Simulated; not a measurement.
# Au3Y3In3, r2SCAN: a self-consistent calculation at fixed positions

Program: an electronic-structure code (development build), plane waves with its own PAW datasets. The cell is a slab in vacuum. It was generated, and needn't be a real material.

## Input

Lengths are in Å, energies in eV and positions fractional. Keys for the starting density, mixing and convergence are left out.

```yaml
crystal:
  lattice:
    - [7.316642, 0.0, 0.0]
    - [3.894115, 6.958554, 0.0]
    - [0.0, 0.0, 19.33179435]
  atoms:
    - { symbol: Au, position: [0.322639, 0.287713, 0.5414015] }
    - { symbol: Au, position: [0.70412, 0.599952, 0.54890908] }
    - { symbol: "Y", position: [0.58078, 0.407711, 0.44434592] }
    - { symbol: "Y", position: [0.429704, 0.985766, 0.44674677] }
    - { symbol: "Y", position: [0.013321, 0.570502, 0.45901883] }
    - { symbol: Au, position: [0.987502, 0.999342, 0.43969017] }
    - { symbol: In, position: [0.258634, 0.731788, 0.55428873] }
    - { symbol: In, position: [0.750662, 0.966001, 0.54768822] }
    - { symbol: In, position: [0.025211, 0.2161, 0.56030983] }
kpoints:
  mp_grid: { grid: [3, 3, 1], shift: [0.0, 0.0, 0.0] }
magnetization:
  spin_polarized: false
scf:
  occupations: { method: fermi_dirac }
  lower_state_search: "off"
hamiltonian:
  pseudopotentials: { kind: paw }
  xc: r2scan
efield:
  axis: 3
  dipole_correction: true
basis:
  ecutwfc: 500
```

## Result

- Free energy: -67903.7951 eV per cell, -7544.8661 eV per atom (its zero depends on the PAW datasets)
- Energy extrapolated to zero smearing: -67903.6170 eV per cell
- Valence electrons: 129
- k-points at the start of the run: 5
- Spin: not polarised

Electrons near each atom are the smooth valence density's integral over a sphere (radii in Å: Au 1.40, Y 1.40, In 1.40). The spheres may overlap, only waves up to 11 Å⁻¹ are summed, and the values aren't ionic charges.

| Atom | Electrons |
|---|---|
| Au 1 | 17.98 |
| Au 2 | 17.88 |
| Y 3 | 8.69 |
| Y 4 | 8.73 |
| Y 5 | 8.81 |
| Au 6 | 17.80 |
| In 7 | 11.37 |
| In 8 | 11.43 |
| In 9 | 11.47 |

Long-wave Fourier components of the smooth valence density, as its integral over the cell times exp(-iG·r), in electrons:

| h k l | d, Å | Re | Im |
|---|---|---|---|
| 0 0 1 | 19.332 | -120 | 6.49 |
| 0 0 2 | 9.666 | 96.3 | -12.5 |
| 0 1 0 | 6.959 | 4.83 | -4.20 |
| 1 1 0 | 6.566 | 1.29 | -2.65 |
| 0 1 1 | 6.547 | -3.54 | -2.28 |
| 0 1 -1 | 6.547 | -4.44 | 10.1 |
| 0 0 3 | 6.444 | -63.2 | 17.3 |
| 1 0 0 | 6.385 | 8.37 | 0.37 |
| 1 1 1 | 6.217 | 2.77 | -4.65 |
| 1 1 -1 | 6.217 | -3.46 | 8.70 |
| 1 0 1 | 6.063 | -6.79 | -3.11 |
| 1 0 -1 | 6.063 | -8.02 | 2.57 |
| 0 1 2 | 5.647 | 0.83 | 8.04 |
| 0 1 -2 | 5.647 | 2.61 | -14.3 |

This state isn't known to be the ground state.
